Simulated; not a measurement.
# VF3K, ωPBEh: a self-consistent calculation at fixed positions

Program: an electronic-structure code (development build), plane waves with its own PAW datasets. The cell is strained, with displaced atoms. It was generated, and needn't be a real material.

## Input

Lengths are in Å, energies in eV and positions fractional. Keys for the starting density, mixing and convergence are left out.

```yaml
crystal:
  lattice:
    - [4.145081, -0.005362, 0.010774]
    - [-0.005362, 4.141563, 0.009738]
    - [0.010774, 0.009738, 4.133624]
  atoms:
    - { symbol: V, position: [0.522119, 0.497245, 0.503994], spin: 2.0 }
    - { symbol: F, position: [0.512205, 0.477622, 0.00739], spin: 0.0 }
    - { symbol: F, position: [0.071213, 0.531974, 0.447116], spin: 0.0 }
    - { symbol: F, position: [0.528011, 0.990931, 0.523884], spin: 0.0 }
    - { symbol: K, position: [0.988765, 0.030028, 0.015869], spin: 0.0 }
kpoints:
  mp_grid: { grid: [3, 3, 3], shift: [0, 0, 0] }
magnetization:
  spin_polarized: true
scf:
  occupations: { method: fermi_dirac, width: 0.0575 }
hamiltonian:
  pseudopotentials: { kind: paw }
  xc: wpbeh
basis:
  ecutwfc: 420
```

## Result

The hybrid ran on the mesh above. Its free energy and density were then corrected to a 4×4×4 mesh, by adding the change that a PBE run showed between the two meshes.

- Free energy: -6883.4668 eV per cell, -1376.6934 eV per atom (its zero depends on the PAW datasets)
- Valence electrons: 43
- k-points at the start of the run: 14
- Spin: collinear
- Total spin moment of the cell: about 3.0 μB

Electrons near each atom are the smooth valence density's integral over a sphere (radii in Å: V 1.40, F 0.96, K 1.40). The spheres may overlap, only waves up to 11 Å⁻¹ are summed, and the values aren't ionic charges. The spin moments are the program's own, from other spheres that don't overlap.

| Atom | Electrons | Spin moment, μB |
|---|---|---|
| V 1 | 12.44 | 2.09 |
| F 2 | 6.78 | 0.03 |
| F 3 | 6.79 | 0.03 |
| F 4 | 6.77 | 0.03 |
| K 5 | 7.83 | 0.00 |

Long-wave Fourier components of the smooth valence density, as its integral over the cell times exp(-iG·r), in electrons:

| h k l | d, Å | Re | Im |
|---|---|---|---|
| 1 0 0 | 4.145 | -10.3 | 0.69 |
| 0 1 0 | 4.141 | -9.80 | -0.64 |
| 0 0 1 | 4.133 | -9.48 | -1.79 |
| 1 0 1 | 2.935 | 7.41 | -1.96 |
| 1 -1 0 | 2.934 | 7.65 | 1.41 |
| 0 1 1 | 2.933 | 7.52 | -0.76 |
| 1 1 0 | 2.926 | 8.76 | 2.75 |
| 1 0 -1 | 2.919 | 9.15 | 3.79 |
| 0 1 -1 | 2.919 | 7.12 | -5.03 |
| 1 1 1 | 2.396 | 10.8 | -2.49 |
| 1 -1 1 | 2.393 | 10.7 | -0.72 |
| 1 -1 -1 | 2.392 | 10.1 | -1.52 |
| 1 1 -1 | 2.380 | 9.02 | -2.69 |
| 2 0 0 | 2.072 | 19.6 | -6.61 |

This state isn't known to be the ground state. A hybrid can settle in a wrong state on a partly filled d or f shell, so these values are doubtful.
